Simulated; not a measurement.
# F6MoNa, r2SCAN +U: a self-consistent calculation at fixed positions

Program: an electronic-structure code (development build), plane waves with its own PAW datasets. The cell matches entry 1535938 of the Crystallography Open Database, at 0.997 times its volume per atom.

## Input

Lengths are in Å, energies in eV and positions fractional. Keys for the starting density, mixing and convergence are left out.

```yaml
crystal:
  lattice:
    - [0.0, 4.092552, 4.092552]
    - [4.092552, 0.0, 4.092552]
    - [4.092552, 4.092552, 0.0]
  symmetry: { detect: false, time_reversal: true }
  atoms:
    - { symbol: F, position: [0.788, 0.212, 0.212] }
    - { symbol: F, position: [0.212, 0.788, 0.212] }
    - { symbol: F, position: [0.212, 0.788, 0.788] }
    - { symbol: F, position: [0.788, 0.212, 0.788] }
    - { symbol: F, position: [0.212, 0.212, 0.788] }
    - { symbol: F, position: [0.788, 0.788, 0.212] }
    - { symbol: Mo, position: [0.0, 0.0, 0.0], spin: 2.0 }
    - { symbol: Na, position: [0.5, 0.5, 0.5] }
kpoints:
  mp_grid: { grid: [4, 4, 4], shift: [0.0, 0.0, 0.0] }
magnetization:
  spin_polarized: true
scf:
  occupations: { method: fermi_dirac, width: 0.0213 }
  lower_state_search: standard
hamiltonian:
  pseudopotentials: { kind: paw }
  xc: r2scan
  hubbard:
    projectors: atomic
    sites: [{ species: Mo, l: d, u: 2.45, j: 0.63 }]
    double_counting: amf
basis:
  ecutwfc: 500
```

## Result

- Free energy: -11317.3786 eV per cell, -1414.6723 eV per atom (its zero depends on the PAW datasets)
- Energy extrapolated to zero smearing: -11317.3786 eV per cell
- Valence electrons: 65
- k-points at the start of the run: 36
- Spin: collinear
- Total spin moment of the cell: about 1.0 μB

Electrons near each atom are the smooth valence density's integral over a sphere (radii in Å: F 0.96, Mo 1.40, Na 1.40). The spheres may overlap, only waves up to 11 Å⁻¹ are summed, and the values aren't ionic charges. The spin moments are the program's own, from other spheres that don't overlap.

| Atom | Electrons | Spin moment, μB |
|---|---|---|
| F 1 | 6.89 | 0.02 |
| F 2 | 6.90 | 0.05 |
| F 3 | 6.89 | 0.02 |
| F 4 | 6.90 | 0.05 |
| F 5 | 6.89 | 0.02 |
| F 6 | 6.89 | 0.02 |
| Mo 7 | 16.20 | 0.42 |
| Na 8 | 8.26 | 0.00 |

Eigenvalues of the Hubbard occupation matrices (spin up; spin down):

- Mo 7 4d: 0.48 0.49 0.59 0.60 0.95; 0.43 0.48 0.49 0.59 0.59

Long-wave Fourier components of the smooth valence density, as its integral over the cell times exp(-iG·r), in electrons:

| h k l | d, Å | Re | Im |
|---|---|---|---|
| 0 0 1 | 4.726 | 11.7 | 0.00 |
| 0 1 0 | 4.726 | 11.8 | 0.00 |
| 1 0 0 | 4.726 | 11.7 | 0.00 |
| 1 1 1 | 4.726 | 11.8 | 0.00 |
| 0 1 1 | 4.093 | 30.7 | 0.00 |
| 1 0 1 | 4.093 | 30.5 | 0.00 |
| 1 1 0 | 4.093 | 30.7 | 0.00 |
| 0 1 -1 | 2.894 | 5.39 | 0.00 |
| 1 0 -1 | 2.894 | 5.33 | 0.00 |
| 1 1 2 | 2.894 | 5.39 | 0.00 |
| 1 2 1 | 2.894 | 5.55 | 0.00 |
| 1 -1 0 | 2.894 | 5.39 | 0.00 |
| 2 1 1 | 2.894 | 5.39 | 0.00 |
| 0 1 2 | 2.468 | -1.87 | 0.00 |

This state isn't known to be the ground state.
